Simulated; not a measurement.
# GaAu, a composed functional: a self-consistent calculation at fixed positions

Program: an electronic-structure code (development build), plane waves with its own PAW datasets. The cell is a known structure type with other elements put in, at an estimated volume. It was generated, and needn't be a real material.

## Input

Lengths are in Å, energies in eV and positions fractional. Keys for the starting density, mixing and convergence are left out.

```yaml
crystal:
  lattice:
    - [0.0, 2.761057, 2.761057]
    - [2.761057, 0.0, 2.761057]
    - [2.761057, 2.761057, 0.0]
  atoms:
    - { symbol: Ga, position: [0.0, 0.0, 0.0] }
    - { symbol: Au, position: [0.25, 0.25, 0.25] }
kpoints:
  mp_grid: { grid: [6, 6, 6], shift: [0.0, 0.0, 0.0] }
magnetization:
  spin_polarized: false
scf:
  occupations: { method: methfessel_paxton, width: 0.0204 }
  lower_state_search: "off"
hamiltonian:
  pseudopotentials: { kind: paw }
  xc:
    exchange: { pbe: { weight: 1.0, kappa: 1.082, mu: 0.1203 } }
    correlation: pbe
basis:
  ecutwfc: 420
```

## Result

- Free energy: -16724.6232 eV per cell, -8362.3116 eV per atom (its zero depends on the PAW datasets)
- Energy extrapolated to zero smearing: -16724.6231 eV per cell
- Valence electrons: 32
- k-points at the start of the run: 16
- Spin: not polarised

Electrons near each atom are the smooth valence density's integral over a sphere (radii in Å: Ga 1.40, Au 1.40). The spheres may overlap, only waves up to 11 Å⁻¹ are summed, and the values aren't ionic charges.

| Atom | Electrons |
|---|---|
| Ga 1 | 12.46 |
| Au 2 | 18.05 |

Long-wave Fourier components of the smooth valence density, as its integral over the cell times exp(-iG·r), in electrons:

| h k l | d, Å | Re | Im |
|---|---|---|---|
| 0 0 1 | 3.188 | 9.31 | -12.3 |
| 0 1 0 | 3.188 | 9.31 | -12.3 |
| 1 0 0 | 3.188 | 9.31 | -12.3 |
| 1 1 1 | 3.188 | 9.31 | 12.3 |
| 0 1 1 | 2.761 | -2.14 | 0.00 |
| 1 0 1 | 2.761 | -2.14 | 0.00 |
| 1 1 0 | 2.761 | -2.14 | 0.00 |
| 0 1 -1 | 1.952 | 13.6 | 0.00 |
| 1 0 -1 | 1.952 | 13.6 | 0.00 |
| 1 1 2 | 1.952 | 13.6 | 0.00 |
| 1 2 1 | 1.952 | 13.6 | 0.00 |
| 1 -1 0 | 1.952 | 13.6 | 0.00 |
| 2 1 1 | 1.952 | 13.6 | 0.00 |
| 0 1 2 | 1.665 | 5.90 | 4.86 |

This state isn't known to be the ground state.
